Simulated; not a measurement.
# Co2O6BaPr, LDA: a self-consistent calculation at fixed positions

Program: an electronic-structure code (development build), plane waves with its own PAW datasets. The cell is strained, with displaced atoms. It was generated, and needn't be a real material.

## Input

Lengths are in Å, energies in eV and positions fractional. Keys for the starting density, mixing and convergence are left out.

```yaml
crystal:
  lattice:
    - [3.916616, 0.009079, 0.000808]
    - [0.009079, 3.918369, -0.011685]
    - [0.001577, -0.022817, 7.638496]
  atoms:
    - { symbol: Co, position: [0.493128, 0.490859, 0.249673] }
    - { symbol: Co, position: [0.484907, 0.485221, 0.751821] }
    - { symbol: O, position: [0.491001, 0.997602, 0.213584] }
    - { symbol: O, position: [0.991114, 0.494356, 0.222702] }
    - { symbol: O, position: [0.492723, 0.998228, 0.776721] }
    - { symbol: O, position: [0.976458, 0.48085, 0.777055] }
    - { symbol: Ba, position: [0.992427, 0.97528, 0.008495] }
    - { symbol: Pr, position: [0.996077, 0.000846, 0.489107] }
    - { symbol: O, position: [0.49663, 0.521302, 0.988855] }
    - { symbol: O, position: [0.519283, 0.49547, 0.512943] }
kpoints:
  mp_grid: { grid: [5, 5, 3], shift: [0.5, 0.5, 0.5] }
magnetization:
  spin_polarized: false
scf:
  occupations: { method: fermi_dirac }
  lower_state_search: "off"
hamiltonian:
  pseudopotentials: { kind: paw }
  xc: lda
basis:
  ecutwfc: 420
```

## Result

- Free energy: -25990.3047 eV per cell, -2599.0305 eV per atom (its zero depends on the PAW datasets)
- Energy extrapolated to zero smearing: -25989.9346 eV per cell
- Valence electrons: 93
- k-points at the start of the run: 38
- Spin: not polarised

Electrons near each atom are the smooth valence density's integral over a sphere (radii in Å: Co 1.39, O 0.95, Ba 1.40, Pr 1.40). The spheres may overlap, only waves up to 11 Å⁻¹ are summed, and the values aren't ionic charges.

| Atom | Electrons |
|---|---|
| Co 1 | 17.32 |
| Co 2 | 17.88 |
| O 3 | 5.60 |
| O 4 | 5.60 |
| O 5 | 5.57 |
| O 6 | 5.57 |
| Ba 7 | 7.56 |
| Pr 8 | 10.18 |
| O 9 | 5.60 |
| O 10 | 5.61 |

Long-wave Fourier components of the smooth valence density, as its integral over the cell times exp(-iG·r), in electrons:

| h k l | d, Å | Re | Im |
|---|---|---|---|
| 0 0 1 | 7.638 | 1.83 | -0.25 |
| 0 1 0 | 3.918 | -25.0 | -1.45 |
| 1 0 0 | 3.917 | -25.0 | -0.45 |
| 0 0 2 | 3.819 | -24.0 | 0.05 |
| 0 1 -1 | 3.495 | -2.98 | 2.66 |
| 1 0 1 | 3.486 | -2.47 | -2.04 |
| 1 0 -1 | 3.485 | -2.83 | 0.85 |
| 0 1 1 | 3.478 | -1.19 | 0.14 |
| 1 1 0 | 2.776 | 23.1 | 1.20 |
| 1 -1 0 | 2.764 | 23.1 | -0.81 |
| 0 1 -2 | 2.743 | 23.1 | 3.37 |
| 1 0 2 | 2.735 | 22.8 | 2.58 |
| 1 0 -2 | 2.734 | 22.9 | 1.24 |
| 0 1 2 | 2.727 | 23.2 | 2.93 |

This state isn't known to be the ground state.
